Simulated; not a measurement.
# Pb2MnTlC4, r2SCAN: a self-consistent calculation at fixed positions

Program: an electronic-structure code (development build), plane waves with its own PAW datasets. The cell is a crystal's, with a point defect. It was generated, and needn't be a real material.

## Input

Lengths are in Å, energies in eV and positions fractional. Keys for the starting density, mixing and convergence are left out.

```yaml
crystal:
  lattice:
    - [3.400324, 5.247673, -0.274587]
    - [3.252348, -1.654644, -0.015602]
    - [-1.391837, -1.502102, -6.633115]
  atoms:
    - { symbol: Pb, position: [0.50702, 0.001223, 0.503141] }
    - { symbol: Pb, position: [0.007432, 0.484762, 0.49592] }
    - { symbol: Mn, position: [0.995337, 0.992434, 0.996279] }
    - { symbol: Tl, position: [0.501255, 0.497885, 0.995039] }
    - { symbol: C, position: [0.140912, 0.553225, 0.854828] }
    - { symbol: C, position: [0.632209, 0.048748, 0.85184] }
    - { symbol: C, position: [0.370623, 0.95387, 0.14417] }
    - { symbol: C, position: [0.859459, 0.454552, 0.146353] }
kpoints:
  mp_grid: { grid: [3, 5, 3], shift: [0.5, 0.5, 0.0] }
magnetization:
  spin_polarized: false
scf:
  occupations: { method: fermi_dirac }
  lower_state_search: "off"
hamiltonian:
  pseudopotentials: { kind: paw }
  xc: r2scan
basis:
  ecutwfc: 500
```

## Result

- Free energy: -40192.7917 eV per cell, -5024.0990 eV per atom (its zero depends on the PAW datasets)
- Energy extrapolated to zero smearing: -40192.6788 eV per cell
- Valence electrons: 72
- k-points at the start of the run: 23
- Spin: not polarised

Electrons near each atom are the smooth valence density's integral over a sphere (radii in Å: Pb 1.40, Mn 1.40, Tl 1.40, C 1.06). The spheres may overlap, only waves up to 11 Å⁻¹ are summed, and the values aren't ionic charges.

| Atom | Electrons |
|---|---|
| Pb 1 | 11.97 |
| Pb 2 | 11.95 |
| Mn 3 | 14.35 |
| Tl 4 | 11.76 |
| C 5 | 3.41 |
| C 6 | 3.51 |
| C 7 | 3.43 |
| C 8 | 3.41 |

Long-wave Fourier components of the smooth valence density, as its integral over the cell times exp(-iG·r), in electrons:

| h k l | d, Å | Re | Im |
|---|---|---|---|
| 0 0 1 | 6.715 | 9.70 | 0.63 |
| 1 0 0 | 6.039 | 2.33 | 0.49 |
| 1 0 -1 | 5.155 | 2.51 | 0.98 |
| 1 0 1 | 4.031 | 3.13 | -0.03 |
| 0 1 0 | 3.624 | 3.39 | -0.39 |
| 0 0 2 | 3.358 | 32.3 | 1.07 |
| 1 0 -2 | 3.293 | 3.21 | -0.59 |
| 0 1 -1 | 3.262 | 3.44 | 0.86 |
| 1 1 0 | 3.236 | -1.97 | 1.00 |
| 1 1 -1 | 3.140 | 38.1 | 0.21 |
| 0 1 1 | 3.122 | 3.36 | 1.73 |
| 2 0 -1 | 3.044 | -5.79 | 1.56 |
| 2 0 0 | 3.020 | 30.9 | -0.88 |
| 1 -1 0 | 2.993 | -5.36 | 0.91 |

This state isn't known to be the ground state.
